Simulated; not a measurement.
# Ag2Cd4Ga2Se8, r2SCAN: a self-consistent calculation at fixed positions

Program: an electronic-structure code (development build), plane waves with its own PAW datasets. The cell is a known structure type with other elements put in, then strained and with its atoms displaced. It was generated, and needn't be a real material.

## Input

Lengths are in Å, energies in eV and positions fractional. Keys for the starting density, mixing and convergence are left out.

```yaml
crystal:
  lattice:
    - [8.242099, -0.027961, -0.001286]
    - [-0.023838, 7.066504, -0.043006]
    - [-0.001043, -0.040911, 6.753383]
  atoms:
    - { symbol: Ag, position: [0.992943, 0.350871, 0.522085] }
    - { symbol: Ag, position: [0.47209, 0.667859, 0.019002] }
    - { symbol: Cd, position: [0.243437, 0.849771, 0.526047] }
    - { symbol: Cd, position: [0.213362, 0.198722, 0.977932] }
    - { symbol: Cd, position: [0.754668, 0.774078, 0.505975] }
    - { symbol: Cd, position: [0.759355, 0.160555, 0.013274] }
    - { symbol: Ga, position: [0.50837, 0.312009, 0.51289] }
    - { symbol: Ga, position: [0.99592, 0.677653, 0.047567] }
    - { symbol: Se, position: [0.261173, 0.154777, 0.390863] }
    - { symbol: Se, position: [0.253697, 0.813792, 0.914709] }
    - { symbol: Se, position: [0.741736, 0.161031, 0.393389] }
    - { symbol: Se, position: [0.781515, 0.830234, 0.904352] }
    - { symbol: Se, position: [0.995875, 0.675795, 0.400882] }
    - { symbol: Se, position: [0.51213, 0.338698, 0.857435] }
    - { symbol: Se, position: [0.489419, 0.633129, 0.348551] }
    - { symbol: Se, position: [0.979306, 0.399354, 0.849461] }
kpoints:
  mp_grid: { grid: [3, 3, 3], shift: [0.5, 0.5, 0.0] }
magnetization:
  spin_polarized: false
scf:
  occupations: { method: fermi_dirac }
  lower_state_search: "off"
hamiltonian:
  pseudopotentials: { kind: paw }
  xc: r2scan
basis:
  ecutwfc: 500
```

## Result

- Free energy: -99692.3388 eV per cell, -6230.7712 eV per atom (its zero depends on the PAW datasets)
- Energy extrapolated to zero smearing: -99692.3387 eV per cell
- Valence electrons: 272
- k-points at the start of the run: 14
- Spin: not polarised

Electrons near each atom are the smooth valence density's integral over a sphere (radii in Å: Ag 1.40, Cd 1.40, Ga 1.40, Se 1.40). The spheres may overlap, only waves up to 11 Å⁻¹ are summed, and the values aren't ionic charges.

| Atom | Electrons |
|---|---|
| Ag 1 | 18.33 |
| Ag 2 | 18.51 |
| Cd 3 | 18.87 |
| Cd 4 | 18.64 |
| Cd 5 | 18.93 |
| Cd 6 | 18.83 |
| Ga 7 | 12.15 |
| Ga 8 | 12.23 |
| Se 9 | 15.20 |
| Se 10 | 15.37 |
| Se 11 | 15.18 |
| Se 12 | 15.23 |
| Se 13 | 15.50 |
| Se 14 | 15.17 |
| Se 15 | 15.30 |
| Se 16 | 15.39 |

Long-wave Fourier components of the smooth valence density, as the integral over the cell of the density times exp(-iG·r), in electrons:

| h k l | d, Å | Re | Im |
|---|---|---|---|
| 1 0 0 | 8.242 | 7.61 | 1.31 |
| 0 1 0 | 7.066 | -6.83 | 5.55 |
| 0 0 1 | 6.753 | -1.25 | 2.69 |
| 1 -1 0 | 5.383 | -3.06 | -2.75 |
| 1 1 0 | 5.347 | 1.89 | -5.00 |
| 1 0 -1 | 5.224 | -9.19 | -9.08 |
| 1 0 1 | 5.223 | -5.36 | 4.22 |
| 0 1 -1 | 4.912 | -8.00 | 0.94 |
| 0 1 1 | 4.853 | 9.59 | -7.22 |
| 1 -1 1 | 4.228 | 8.99 | 14.5 |
| 1 1 -1 | 4.211 | 10.9 | 11.0 |
| 1 -1 -1 | 4.191 | -1.02 | 24.2 |
| 1 1 1 | 4.173 | 15.4 | -2.23 |
| 2 0 0 | 4.121 | -11.3 | 10.2 |

This state isn't known to be the ground state.
